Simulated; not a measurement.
# WOCl4, PBE with spin-orbit coupling: a self-consistent calculation at fixed positions

Program: an electronic-structure code (development build), plane waves with its own PAW datasets. The cell is strained, with displaced atoms. It was generated, and needn't be a real material.

## Input

Lengths are in Å, energies in eV and positions fractional. Keys for the starting density, mixing and convergence are left out.

```yaml
crystal:
  lattice:
    - [-0.037931, -0.012374, 4.10118]
    - [4.339775, -4.28099, 2.023466]
    - [4.377208, 4.280493, -2.103979]
  atoms:
    - { symbol: W, position: [0.009913, 0.982932, 0.001789], spin: 1, spin_axis: [0.67615, 0.66121, -0.325] }
    - { symbol: O, position: [0.561519, 0.001807, 0.972151] }
    - { symbol: Cl, position: [0.282737, 0.815063, 0.329252] }
    - { symbol: Cl, position: [0.228324, 0.646383, 0.785214] }
    - { symbol: Cl, position: [0.834999, 0.202154, 0.635724] }
    - { symbol: Cl, position: [0.966025, 0.34422, 0.179798] }
kpoints:
  mp_grid: { grid: [5, 3, 3], shift: [0.5, 0.5, 0.0] }
magnetization:
  noncollinear: true
  spin_orbit: true
scf:
  occupations: { method: fermi_dirac }
hamiltonian:
  pseudopotentials: { kind: paw_fr }
  xc: pbe
basis:
  ecutwfc: 420
```

## Result

- Free energy: -15298.2786 eV per cell, -2549.7131 eV per atom (its zero depends on the PAW datasets)
- Energy extrapolated to zero smearing: -15298.2761 eV per cell
- Valence electrons: 48
- k-points at the start of the run: 45
- Spin: spinor wavefunctions, with every site's spin moment under 0.01 μB

Electrons near each atom are the smooth valence density's integral over a sphere (radii in Å: W 1.40, O 0.95, Cl 1.28). The spheres may overlap, only waves up to 11 Å⁻¹ are summed, and the values aren't ionic charges.

| Atom | Electrons |
|---|---|
| W 1 | 12.57 |
| O 2 | 5.70 |
| Cl 3 | 6.22 |
| Cl 4 | 6.09 |
| Cl 5 | 6.09 |
| Cl 6 | 6.11 |

Long-wave Fourier components of the smooth valence density, as the integral over the cell of the density times exp(-iG·r), in electrons:

| h k l | d, Å | Re | Im |
|---|---|---|---|
| 0 1 0 | 6.104 | 14.1 | 0.58 |
| 0 0 1 | 6.103 | 14.0 | 0.65 |
| 0 1 1 | 4.358 | 10.8 | 0.82 |
| 0 1 -1 | 4.274 | 10.7 | 1.37 |
| 1 0 -1 | 3.737 | 7.03 | 1.97 |
| 1 1 -1 | 3.706 | 8.21 | -0.60 |
| 1 0 0 | 3.688 | 10.4 | -2.56 |
| 1 1 0 | 3.684 | 13.5 | -2.16 |
| 0 2 0 | 3.052 | 3.75 | 1.88 |
| 0 0 2 | 3.051 | 3.39 | -0.54 |
| 1 0 -2 | 2.847 | -5.92 | 10.9 |
| 1 -1 -1 | 2.839 | 6.06 | 0.93 |
| 1 1 -2 | 2.821 | 2.77 | 3.51 |
| 1 -1 0 | 2.806 | -7.45 | 5.82 |

This state isn't known to be the ground state.
